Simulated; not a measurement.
# Se24, a composed functional: a self-consistent calculation at fixed positions

Program: an electronic-structure code (development build), plane waves with its own PAW datasets. The cell is strained, with displaced atoms. It was generated, and needn't be a real material.

## Input

Lengths are in Å, energies in eV and positions fractional. Keys for the starting density, mixing and convergence are left out.

```yaml
crystal:
  lattice:
    - [8.736016, 0.088111, 0.175057]
    - [-4.19235, 7.494349, 4.880984]
    - [0.198702, 0.018002, 9.909555]
  atoms:
    - { symbol: Se, position: [0.118577, 0.02375, 0.158453] }
    - { symbol: Se, position: [0.127297, 0.994758, 0.667359] }
    - { symbol: Se, position: [0.123095, 0.495311, 0.423531] }
    - { symbol: Se, position: [0.120904, 0.481689, 0.91659] }
    - { symbol: Se, position: [0.574762, 0.981604, 0.173507] }
    - { symbol: Se, position: [0.617467, 0.006156, 0.657734] }
    - { symbol: Se, position: [0.614026, 0.50095, 0.42121] }
    - { symbol: Se, position: [0.607865, 0.499217, 0.91522] }
    - { symbol: Se, position: [0.990931, 0.104505, 0.286953] }
    - { symbol: Se, position: [0.973766, 0.090449, 0.784259] }
    - { symbol: Se, position: [0.009579, 0.620993, 0.02225] }
    - { symbol: Se, position: [0.992388, 0.615489, 0.516157] }
    - { symbol: Se, position: [0.502491, 0.102027, 0.270143] }
    - { symbol: Se, position: [0.48429, 0.093617, 0.791385] }
    - { symbol: Se, position: [0.481394, 0.600893, 0.042694] }
    - { symbol: Se, position: [0.473813, 0.605581, 0.531041] }
    - { symbol: Se, position: [0.401791, 0.396129, 0.313469] }
    - { symbol: Se, position: [0.372241, 0.370011, 0.838025] }
    - { symbol: Se, position: [0.412068, 0.910837, 0.044438] }
    - { symbol: Se, position: [0.389103, 0.898063, 0.544499] }
    - { symbol: Se, position: [0.887907, 0.399845, 0.297257] }
    - { symbol: Se, position: [0.880309, 0.372866, 0.813071] }
    - { symbol: Se, position: [0.876038, 0.866663, 0.050588] }
    - { symbol: Se, position: [0.884145, 0.906009, 0.562816] }
kpoints:
  mp_grid: { grid: [3, 3, 2], shift: [0.0, 0.0, 0.5] }
magnetization:
  spin_polarized: false
scf:
  occupations: { method: methfessel_paxton, width: 0.0216 }
  lower_state_search: "off"
hamiltonian:
  pseudopotentials: { kind: paw }
  xc: { exchange: rpw86, correlation: lda }
basis:
  ecutwfc: 420
```

## Result

- Free energy: -132976.8291 eV per cell, -5540.7012 eV per atom (its zero depends on the PAW datasets)
- Energy extrapolated to zero smearing: -132976.8291 eV per cell
- Valence electrons: 384
- k-points at the start of the run: 9
- Spin: not polarised

Electrons near each atom are the smooth valence density's integral over a sphere (radii in Å: Se 1.40). The spheres may overlap, only waves up to 11 Å⁻¹ are summed, and the values aren't ionic charges.

| Atom | Electrons |
|---|---|
| Se 1 | 14.98 |
| Se 2 | 14.94 |
| Se 3 | 14.91 |
| Se 4 | 14.88 |
| Se 5 | 15.61 |
| Se 6 | 14.97 |
| Se 7 | 15.01 |
| Se 8 | 14.99 |
| Se 9 | 15.12 |
| Se 10 | 15.01 |
| Se 11 | 14.96 |
| Se 12 | 14.90 |
| Se 13 | 15.35 |
| Se 14 | 15.26 |
| Se 15 | 15.04 |
| Se 16 | 14.90 |
| Se 17 | 15.12 |
| Se 18 | 14.94 |
| Se 19 | 15.57 |
| Se 20 | 15.01 |
| Se 21 | 14.95 |
| Se 22 | 14.87 |
| Se 23 | 14.94 |
| Se 24 | 15.02 |

Long-wave Fourier components of the smooth valence density, as its integral over the cell times exp(-iG·r), in electrons:

| h k l | d, Å | Re | Im |
|---|---|---|---|
| 0 1 1 | 8.286 | 1.35 | 2.55 |
| 0 0 1 | 8.263 | 4.08 | -1.70 |
| 1 0 0 | 7.619 | -6.77 | -4.35 |
| 0 1 0 | 7.528 | 5.16 | -1.98 |
| 1 -1 0 | 7.487 | -0.98 | 3.43 |
| 1 0 1 | 6.683 | -3.28 | 3.46 |
| 1 -1 -1 | 6.422 | 3.52 | -3.32 |
| 1 1 1 | 5.042 | -14.1 | 5.24 |
| 1 -1 1 | 4.955 | 1.31 | -1.13 |
| 0 1 2 | 4.952 | -0.54 | -5.39 |
| 1 0 -1 | 4.917 | -2.08 | -7.64 |
| 1 -2 -1 | 4.855 | -9.35 | -5.40 |
| 0 2 1 | 4.482 | -12.9 | 2.67 |
| 0 1 -1 | 4.471 | -2.16 | -9.52 |

This state isn't known to be the ground state.
